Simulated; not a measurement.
# Ho2B4C4, a composed functional +U: a self-consistent calculation at fixed positions

Program: an electronic-structure code (development build), plane waves with its own PAW datasets. The cell is a known structure type with other elements put in, then strained and with its atoms displaced. It was generated, and needn't be a real material.

## Input

Lengths are in Å, energies in eV and positions fractional. Keys for the starting density, mixing and convergence are left out.

```yaml
crystal:
  lattice:
    - [5.333059, 0.000939, 0.002733]
    - [0.000939, 5.334897, 0.003532]
    - [0.001771, 0.002288, 3.456625]
  atoms:
    - { symbol: Ho, position: [0.001406, 0.000946, 0.009198] }
    - { symbol: Ho, position: [0.497861, 0.510017, 0.002873] }
    - { symbol: B, position: [0.3732, 0.869071, 0.510689] }
    - { symbol: B, position: [0.127004, 0.372665, 0.511982] }
    - { symbol: B, position: [0.6364, 0.129384, 0.505341] }
    - { symbol: B, position: [0.864902, 0.638141, 0.502975] }
    - { symbol: C, position: [0.164463, 0.657159, 0.497595] }
    - { symbol: C, position: [0.331651, 0.162087, 0.492287] }
    - { symbol: C, position: [0.845684, 0.3486, 0.502428] }
    - { symbol: C, position: [0.6665, 0.836132, 0.494848] }
kpoints:
  mp_grid: { grid: [4, 4, 5], shift: [0.5, 0.5, 0.5] }
magnetization:
  spin_polarized: false
scf:
  occupations: { method: fermi_dirac }
hamiltonian:
  pseudopotentials: { kind: paw }
  xc: { exchange: { pbe: 0.38, slater: 0.62 }, correlation: pbe }
  hubbard: { projectors: atomic, sites: [{ species: Ho, l: f, u_eff: 3.41 }] }
basis:
  ecutwfc: 420
```

## Result

- Free energy: -23835.6089 eV per cell, -2383.5609 eV per atom (its zero depends on the PAW datasets)
- Energy extrapolated to zero smearing: -23835.4909 eV per cell
- Valence electrons: 70
- k-points at the start of the run: 40
- Spin: not polarised

Electrons near each atom are the smooth valence density's integral over a sphere (radii in Å: Ho 1.40, B 1.15, C 1.06). The spheres may overlap, only waves up to 11 Å⁻¹ are summed, and the values aren't ionic charges.

| Atom | Electrons |
|---|---|
| Ho 1 | 19.12 |
| Ho 2 | 19.11 |
| B 3 | 3.80 |
| B 4 | 4.02 |
| B 5 | 3.65 |
| B 6 | 3.97 |
| C 7 | 4.30 |
| C 8 | 4.24 |
| C 9 | 4.34 |
| C 10 | 4.39 |

Eigenvalues of the Hubbard occupation matrices (for one spin):

- Ho 1 4f: 0.06 0.28 0.99 0.99 0.99 1.00 1.00
- Ho 2 4f: 0.06 0.28 0.99 0.99 0.99 1.00 1.00

Long-wave Fourier components of the smooth valence density, as its integral over the cell times exp(-iG·r), in electrons:

| h k l | d, Å | Re | Im |
|---|---|---|---|
| 0 1 0 | 5.335 | -0.23 | 1.22 |
| 1 0 0 | 5.333 | 0.32 | -0.37 |
| 1 1 0 | 3.772 | 24.2 | -1.17 |
| 1 -1 0 | 3.771 | 24.8 | 1.37 |
| 0 0 1 | 3.457 | 12.2 | -1.04 |
| 0 1 1 | 2.903 | 0.29 | -0.03 |
| 1 0 1 | 2.902 | -0.29 | -0.75 |
| 1 0 -1 | 2.899 | -0.25 | 0.12 |
| 0 1 -1 | 2.899 | 0.17 | 1.23 |
| 0 2 0 | 2.667 | 20.8 | -1.64 |
| 2 0 0 | 2.667 | 20.4 | 0.21 |
| 1 1 1 | 2.551 | 28.3 | -1.48 |
| 1 -1 -1 | 2.548 | 27.8 | 1.79 |
| 1 -1 1 | 2.548 | 27.7 | -0.36 |

This state isn't known to be the ground state.
